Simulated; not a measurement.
# O2Cu2Cs2, HSE06: a self-consistent calculation at fixed positions

Program: an electronic-structure code (development build), plane waves with its own PAW datasets. The cell is strained, with displaced atoms. It was generated, and needn't be a real material.

## Input

Lengths are in Å, energies in eV and positions fractional. Keys for the starting density, mixing and convergence are left out.

```yaml
crystal:
  lattice:
    - [5.970231, -0.055596, -0.019257]
    - [3.03336, -5.162848, -0.032805]
    - [0.016603, -0.023027, -5.000267]
  atoms:
    - { symbol: O, position: [0.839505, 0.273637, 0.74627] }
    - { symbol: O, position: [0.186884, 0.717427, 0.240758] }
    - { symbol: Cu, position: [0.96041, 0.016172, 0.020429], spin: 1.0 }
    - { symbol: Cu, position: [0.023071, 0.983821, 0.519922], spin: 1.0 }
    - { symbol: Cs, position: [0.33134, 0.364805, 0.729607] }
    - { symbol: Cs, position: [0.675506, 0.640792, 0.235475] }
kpoints:
  mp_grid: { grid: [2, 2, 2], shift: [0, 0, 0] }
magnetization:
  spin_polarized: true
scf:
  occupations: { method: methfessel_paxton, width: 0.0371 }
hamiltonian:
  pseudopotentials: { kind: paw }
  xc: hse06
basis:
  ecutwfc: 420
```

## Result

The hybrid ran on the mesh above. Its free energy and density were then corrected to a 4×4×4 mesh, by adding the change that a PBE run showed between the two meshes.

- Free energy: -25734.4395 eV per cell, -4289.0732 eV per atom (its zero depends on the PAW datasets)
- Valence electrons: 68
- k-points at the start of the run: 8
- Spin: collinear, with every site's spin moment under 0.01 μB

Electrons near each atom are the smooth valence density's integral over a sphere (radii in Å: O 0.95, Cu 1.40, Cs 1.40). The spheres may overlap, only waves up to 11 Å⁻¹ are summed, and the values aren't ionic charges.

| Atom | Electrons |
|---|---|
| O 1 | 5.63 |
| O 2 | 5.61 |
| Cu 3 | 18.90 |
| Cu 4 | 18.86 |
| Cs 5 | 6.72 |
| Cs 6 | 6.72 |

Long-wave Fourier components of the smooth valence density, as the integral over the cell of the density times exp(-iG·r), in electrons:

| h k l | d, Å | Re | Im |
|---|---|---|---|
| 1 1 0 | 5.203 | 38.8 | 1.48 |
| 0 1 0 | 5.134 | 24.3 | 0.08 |
| 1 0 0 | 5.119 | 33.3 | 1.43 |
| 0 0 1 | 5.000 | -0.02 | -0.08 |
| 1 1 1 | 3.624 | -1.07 | 2.30 |
| 0 1 1 | 3.598 | 15.9 | -1.92 |
| 1 1 -1 | 3.587 | 1.02 | 2.43 |
| 1 0 1 | 3.579 | -1.15 | 7.06 |
| 1 0 -1 | 3.575 | 0.78 | 5.88 |
| 0 1 -1 | 3.566 | -15.7 | -2.17 |
| 1 2 0 | 2.994 | 28.0 | 1.38 |
| 2 1 0 | 2.985 | 41.6 | 1.41 |
| 1 -1 0 | 2.946 | 24.7 | 2.37 |
| 2 2 0 | 2.602 | 25.5 | 2.78 |

This state isn't known to be the ground state.
